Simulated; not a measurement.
# Ca4C6Li2H2, PBE: a self-consistent calculation at fixed positions

Program: an electronic-structure code (development build), plane waves with its own PAW datasets. The cell is strained, with displaced atoms. It was generated, and needn't be a real material.

## Input

Lengths are in Å, energies in eV and positions fractional. Keys for the starting density, mixing and convergence are left out.

```yaml
crystal:
  lattice:
    - [6.713816, 0.044291, 0.04919]
    - [0.044291, 6.789716, 0.010304]
    - [0.027046, 0.005665, 3.723556]
  atoms:
    - { symbol: Ca, position: [0.183778, 0.674888, 0.497216] }
    - { symbol: Ca, position: [0.319511, 0.175282, 0.498629] }
    - { symbol: Ca, position: [0.817944, 0.320643, 0.510491] }
    - { symbol: Ca, position: [0.674431, 0.820747, 0.468939] }
    - { symbol: C, position: [0.625462, 0.157248, 0.002553] }
    - { symbol: C, position: [0.846219, 0.640547, 0.983372] }
    - { symbol: C, position: [0.347293, 0.86815, 0.031932] }
    - { symbol: C, position: [0.129643, 0.374431, 0.00708] }
    - { symbol: C, position: [0.015203, 0.501879, 0.018855] }
    - { symbol: C, position: [0.500124, 0.003724, 0.013965] }
    - { symbol: Li, position: [0.997717, 0.000844, 0.998229] }
    - { symbol: Li, position: [0.512016, 0.492143, 0.001477] }
    - { symbol: H, position: [0.985028, 0.99504, 0.483467] }
    - { symbol: H, position: [0.502268, 0.502209, 0.479659] }
kpoints:
  mp_grid: { grid: [3, 3, 5], shift: [0.5, 0.0, 0.0] }
magnetization:
  spin_polarized: false
scf:
  occupations: { method: fermi_dirac }
  lower_state_search: "off"
hamiltonian:
  pseudopotentials: { kind: paw }
  xc: pbe
basis:
  ecutwfc: 420
```

## Result

- Free energy: -9215.9802 eV per cell, -658.2843 eV per atom (its zero depends on the PAW datasets)
- Energy extrapolated to zero smearing: -9215.9801 eV per cell
- Valence electrons: 72
- k-points at the start of the run: 23
- Spin: not polarised

Electrons near each atom are the smooth valence density's integral over a sphere (radii in Å: Ca 1.40, C 1.06, Li 1.40, H 0.66). The spheres may overlap, only waves up to 11 Å⁻¹ are summed, and the values aren't ionic charges.

| Atom | Electrons |
|---|---|
| Ca 1 | 8.62 |
| Ca 2 | 8.59 |
| Ca 3 | 8.59 |
| Ca 4 | 8.63 |
| C 5 | 4.12 |
| C 6 | 3.89 |
| C 7 | 4.03 |
| C 8 | 4.59 |
| C 9 | 4.92 |
| C 10 | 4.59 |
| Li 11 | 2.85 |
| Li 12 | 2.92 |
| H 13 | 0.66 |
| H 14 | 0.67 |

Long-wave Fourier components of the smooth valence density, as its integral over the cell times exp(-iG·r), in electrons:

| h k l | d, Å | Re | Im |
|---|---|---|---|
| 0 1 0 | 6.789 | -0.45 | -0.20 |
| 1 0 0 | 6.713 | -0.64 | -0.17 |
| 1 1 0 | 4.805 | -10.6 | -0.12 |
| 1 -1 0 | 4.743 | -11.2 | -0.73 |
| 0 0 1 | 3.723 | -6.46 | -2.30 |
| 0 2 0 | 3.395 | -6.46 | -0.07 |
| 2 0 0 | 3.356 | -7.43 | -1.15 |
| 1 0 1 | 3.276 | 0.08 | 1.15 |
| 0 1 1 | 3.269 | 1.22 | -1.27 |
| 0 1 -1 | 3.261 | -1.84 | 0.74 |
| 1 0 -1 | 3.236 | 0.53 | -1.04 |
| 1 2 0 | 3.045 | -8.12 | -0.89 |
| 2 1 0 | 3.025 | 8.68 | 0.47 |
| 1 -2 0 | 3.014 | 9.60 | -1.58 |

This state isn't known to be the ground state.
